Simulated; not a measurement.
# LuSe, a composed functional: a self-consistent calculation at fixed positions

Program: an electronic-structure code (development build), plane waves with its own PAW datasets. The cell is a known structure type with other elements put in, at an estimated volume. It was generated, and needn't be a real material.

## Input

Lengths are in Å, energies in eV and positions fractional. Keys for the starting density, mixing and convergence are left out.

```yaml
crystal:
  lattice:
    - [0.0, 2.964089, 2.964089]
    - [2.964089, 0.0, 2.964089]
    - [2.964089, 2.964089, 0.0]
  atoms:
    - { symbol: Lu, position: [0.0, 0.0, 0.0] }
    - { symbol: Se, position: [0.5, 0.5, 0.5] }
kpoints:
  mp_grid: { grid: [5, 5, 5], shift: [0.0, 0.0, 0.0] }
magnetization:
  spin_polarized: false
scf:
  occupations: { method: fermi_dirac, width: 0.0488 }
  lower_state_search: "off"
hamiltonian:
  pseudopotentials: { kind: paw }
  xc: { exchange: slater, correlation: lyp }
basis:
  ecutwfc: 420
```

## Result

- Free energy: -19746.6795 eV per cell, -9873.3398 eV per atom (its zero depends on the PAW datasets)
- Energy extrapolated to zero smearing: -19746.6761 eV per cell
- Valence electrons: 41
- k-points at the start of the run: 10
- Spin: not polarised

Electrons near each atom are the smooth valence density's integral over a sphere (radii in Å: Lu 1.40, Se 1.40). The spheres may overlap, only waves up to 11 Å⁻¹ are summed, and the values aren't ionic charges.

| Atom | Electrons |
|---|---|
| Lu 1 | 22.77 |
| Se 2 | 15.07 |

Long-wave Fourier components of the smooth valence density, as its integral over the cell times exp(-iG·r), in electrons:

| h k l | d, Å | Re | Im |
|---|---|---|---|
| 0 0 1 | 3.423 | 6.60 | 0.00 |
| 0 1 0 | 3.423 | 6.60 | 0.00 |
| 1 0 0 | 3.423 | 6.60 | 0.00 |
| 1 1 1 | 3.423 | 6.60 | 0.00 |
| 0 1 1 | 2.964 | 27.8 | 0.00 |
| 1 0 1 | 2.964 | 27.8 | 0.00 |
| 1 1 0 | 2.964 | 27.8 | 0.00 |
| 0 1 -1 | 2.096 | 21.3 | 0.00 |
| 1 0 -1 | 2.096 | 21.3 | 0.00 |
| 1 1 2 | 2.096 | 21.3 | 0.00 |
| 1 2 1 | 2.096 | 21.3 | 0.00 |
| 1 -1 0 | 2.096 | 21.3 | 0.00 |
| 2 1 1 | 2.096 | 21.3 | 0.00 |
| 0 1 2 | 1.787 | 4.19 | 0.00 |

This state isn't known to be the ground state.
